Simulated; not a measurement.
# Pd3, PBE: a self-consistent calculation at fixed positions

Program: an electronic-structure code (development build), plane waves with its own PAW datasets. The cell is a crystal's, with a point defect. It was generated, and needn't be a real material.

## Input

Lengths are in Å, energies in eV and positions fractional. Keys for the starting density, mixing and convergence are left out.

```yaml
crystal:
  lattice:
    - [4.184588, -0.02591, 0.041806]
    - [-0.02591, 4.259279, 0.039478]
    - [0.041806, 0.039478, 4.249874]
  atoms:
    - { symbol: Pd, position: [0.030385, 0.516004, 0.574089] }
    - { symbol: Pd, position: [0.424244, 0.989805, 0.498413] }
    - { symbol: Pd, position: [0.488004, 0.553627, 0.049237] }
kpoints:
  mp_grid: { grid: [4, 4, 4], shift: [0.5, 0.0, 0.5] }
magnetization:
  spin_polarized: false
scf:
  occupations: { method: fermi_dirac }
  lower_state_search: "off"
hamiltonian:
  pseudopotentials: { kind: paw }
  xc: pbe
basis:
  ecutwfc: 420
```

## Result

- Free energy: -20915.7536 eV per cell, -6971.9179 eV per atom (its zero depends on the PAW datasets)
- Energy extrapolated to zero smearing: -20915.6414 eV per cell
- Valence electrons: 54
- k-points at the start of the run: 32
- Spin: not polarised

Electrons near each atom are the smooth valence density's integral over a sphere (radii in Å: Pd 1.40). The spheres may overlap, only waves up to 11 Å⁻¹ are summed, and the values aren't ionic charges.

| Atom | Electrons |
|---|---|
| Pd 1 | 16.96 |
| Pd 2 | 16.97 |
| Pd 3 | 16.93 |

Long-wave Fourier components of the smooth valence density, as its integral over the cell times exp(-iG·r), in electrons:

| h k l | d, Å | Re | Im |
|---|---|---|---|
| 0 1 0 | 4.258 | -13.4 | 7.11 |
| 0 0 1 | 4.249 | -13.4 | 1.90 |
| 1 0 0 | 4.184 | -12.8 | -10.3 |
| 0 1 1 | 3.036 | -11.1 | -0.13 |
| 1 0 1 | 3.011 | -10.2 | 15.3 |
| 1 -1 0 | 3.003 | -11.5 | 1.12 |
| 0 1 -1 | 2.980 | -12.2 | 3.79 |
| 1 1 0 | 2.966 | -9.73 | -5.57 |
| 1 0 -1 | 2.952 | -11.4 | -2.21 |
| 1 1 1 | 2.464 | 23.4 | -6.82 |
| 1 -1 1 | 2.454 | 26.6 | -0.14 |
| 1 -1 -1 | 2.451 | 25.0 | 13.7 |
| 1 1 -1 | 2.401 | 26.8 | 6.85 |
| 0 2 0 | 2.129 | 22.4 | -5.64 |

This state isn't known to be the ground state.
